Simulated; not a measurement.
# RhBi2, a composed functional: a self-consistent calculation at fixed positions

Program: an electronic-structure code (development build), plane waves with its own PAW datasets. The cell is a known structure type with other elements put in, at an estimated volume. It was generated, and needn't be a real material.

## Input

Lengths are in Å, energies in eV and positions fractional. Keys for the starting density, mixing and convergence are left out.

```yaml
crystal:
  lattice:
    - [4.755205, 0.0, 0.0]
    - [0.0, 4.755205, 0.0]
    - [0.0, 0.0, 3.132521]
  atoms:
    - { symbol: Rh, position: [0.0, 0.0, 0.0] }
    - { symbol: Bi, position: [0.0, 0.5, 0.5] }
    - { symbol: Bi, position: [0.5, 0.0, 0.5] }
kpoints:
  mp_grid: { grid: [4, 4, 6], shift: [0.5, 0.5, 0.5] }
magnetization:
  spin_polarized: false
scf:
  occupations: { method: cold, width: 0.0257 }
  lower_state_search: "off"
hamiltonian:
  pseudopotentials: { kind: paw }
  xc: { exchange: { rpbe: 0.82, pbe: 0.18 }, correlation: vwn5 }
basis:
  ecutwfc: 420
```

## Result

- Free energy: -31475.5724 eV per cell, -10491.8575 eV per atom (its zero depends on the PAW datasets)
- Energy extrapolated to zero smearing: -31475.5720 eV per cell
- Valence electrons: 47
- k-points at the start of the run: 9
- Spin: not polarised

Electrons near each atom are the smooth valence density's integral over a sphere (radii in Å: Rh 1.40, Bi 1.40). The spheres may overlap, only waves up to 11 Å⁻¹ are summed, and the values aren't ionic charges.

| Atom | Electrons |
|---|---|
| Rh 1 | 16.40 |
| Bi 2 | 12.95 |
| Bi 3 | 12.95 |

Long-wave Fourier components of the smooth valence density, as its integral over the cell times exp(-iG·r), in electrons:

| h k l | d, Å | Re | Im |
|---|---|---|---|
| 0 1 0 | 4.755 | 14.0 | 0.00 |
| 1 0 0 | 4.755 | 14.0 | 0.00 |
| 1 1 0 | 3.362 | -5.86 | 0.00 |
| 1 -1 0 | 3.362 | -5.86 | 0.00 |
| 0 0 1 | 3.132 | -5.39 | 0.00 |
| 0 1 1 | 2.616 | 9.52 | 0.00 |
| 0 1 -1 | 2.616 | 9.52 | 0.00 |
| 1 0 1 | 2.616 | 9.52 | 0.00 |
| 1 0 -1 | 2.616 | 9.52 | 0.00 |
| 0 2 0 | 2.378 | 20.3 | 0.00 |
| 2 0 0 | 2.378 | 20.3 | 0.00 |
| 1 1 1 | 2.292 | 19.2 | 0.00 |
| 1 1 -1 | 2.292 | 19.2 | 0.00 |
| 1 -1 1 | 2.292 | 19.2 | 0.00 |

This state isn't known to be the ground state.
